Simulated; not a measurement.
# In4Yb2Ge2Ni, LDA: a self-consistent calculation at fixed positions

Program: an electronic-structure code (development build), plane waves with its own PAW datasets. The cell is a known structure type with other elements put in, then strained and with its atoms displaced. It was generated, and needn't be a real material.

## Input

Lengths are in Å, energies in eV and positions fractional. Keys for the starting density, mixing and convergence are left out.

```yaml
crystal:
  lattice:
    - [0.00831, 4.263072, 0.004479]
    - [4.319524, 0.00831, -0.011562]
    - [2.190964, 2.125213, -10.091301]
  atoms:
    - { symbol: In, position: [0.083675, 0.532548, 0.881201] }
    - { symbol: In, position: [0.549509, 0.114487, 0.868341] }
    - { symbol: In, position: [0.929059, 0.45329, 0.143922] }
    - { symbol: In, position: [0.406201, 0.900682, 0.153832] }
    - { symbol: Yb, position: [0.179604, 0.168288, 0.60769] }
    - { symbol: Yb, position: [0.793623, 0.823491, 0.369807] }
    - { symbol: Ge, position: [0.339047, 0.398048, 0.321834] }
    - { symbol: Ge, position: [0.657606, 0.676174, 0.664055] }
    - { symbol: Ni, position: [0.987799, 0.989135, 0.99856] }
kpoints:
  mp_grid: { grid: [4, 4, 2], shift: [0.5, 0.0, 0.5] }
magnetization:
  spin_polarized: true
  magnetic_field: 334.7
scf:
  occupations: { method: fermi_dirac, width: 0.1471 }
hamiltonian:
  pseudopotentials: { kind: paw }
  xc: lda
basis:
  ecutwfc: 420
```

## Result

- Free energy: -63157.5415 eV per cell, -7017.5046 eV per atom (its zero depends on the PAW datasets)
- Energy extrapolated to zero smearing: -63157.2992 eV per cell
- Valence electrons: 146
- k-points at the start of the run: 16
- Spin: collinear
- Total spin moment of the cell: about 0.2 μB

Electrons near each atom are the smooth valence density's integral over a sphere (radii in Å: In 1.40, Yb 1.40, Ge 1.40, Ni 1.38). The spheres may overlap, only waves up to 11 Å⁻¹ are summed, and the values aren't ionic charges. The spin moments are the program's own, from other spheres that don't overlap.

| Atom | Electrons | Spin moment, μB |
|---|---|---|
| In 1 | 11.77 | 0.00 |
| In 2 | 11.72 | 0.00 |
| In 3 | 11.78 | 0.00 |
| In 4 | 11.82 | 0.00 |
| Yb 5 | 22.02 | 0.06 |
| Yb 6 | 22.14 | 0.04 |
| Ge 7 | 13.15 | 0.00 |
| Ge 8 | 12.92 | 0.00 |
| Ni 9 | 18.09 | 0.01 |

Long-wave Fourier components of the smooth valence density, as its integral over the cell times exp(-iG·r), in electrons:

| h k l | d, Å | Re | Im |
|---|---|---|---|
| 0 0 1 | 10.088 | 2.93 | -5.16 |
| 0 0 2 | 5.044 | -0.06 | 0.48 |
| 0 1 1 | 4.228 | 19.7 | 2.08 |
| 0 1 0 | 4.219 | 15.9 | 3.42 |
| 1 0 0 | 4.173 | 16.5 | -0.83 |
| 1 0 1 | 4.169 | 19.6 | -0.35 |
| 0 1 2 | 3.643 | 10.1 | -8.04 |
| 0 1 -1 | 3.626 | -7.39 | -4.38 |
| 1 0 -1 | 3.604 | 4.45 | -0.77 |
| 1 0 2 | 3.597 | 6.83 | -5.20 |
| 0 0 3 | 3.362 | 28.8 | 13.9 |
| 1 1 1 | 3.040 | 34.7 | 5.43 |
| 1 -1 0 | 3.028 | 35.8 | 5.18 |
| 0 1 3 | 2.957 | 36.2 | 9.93 |

This state isn't known to be the ground state.
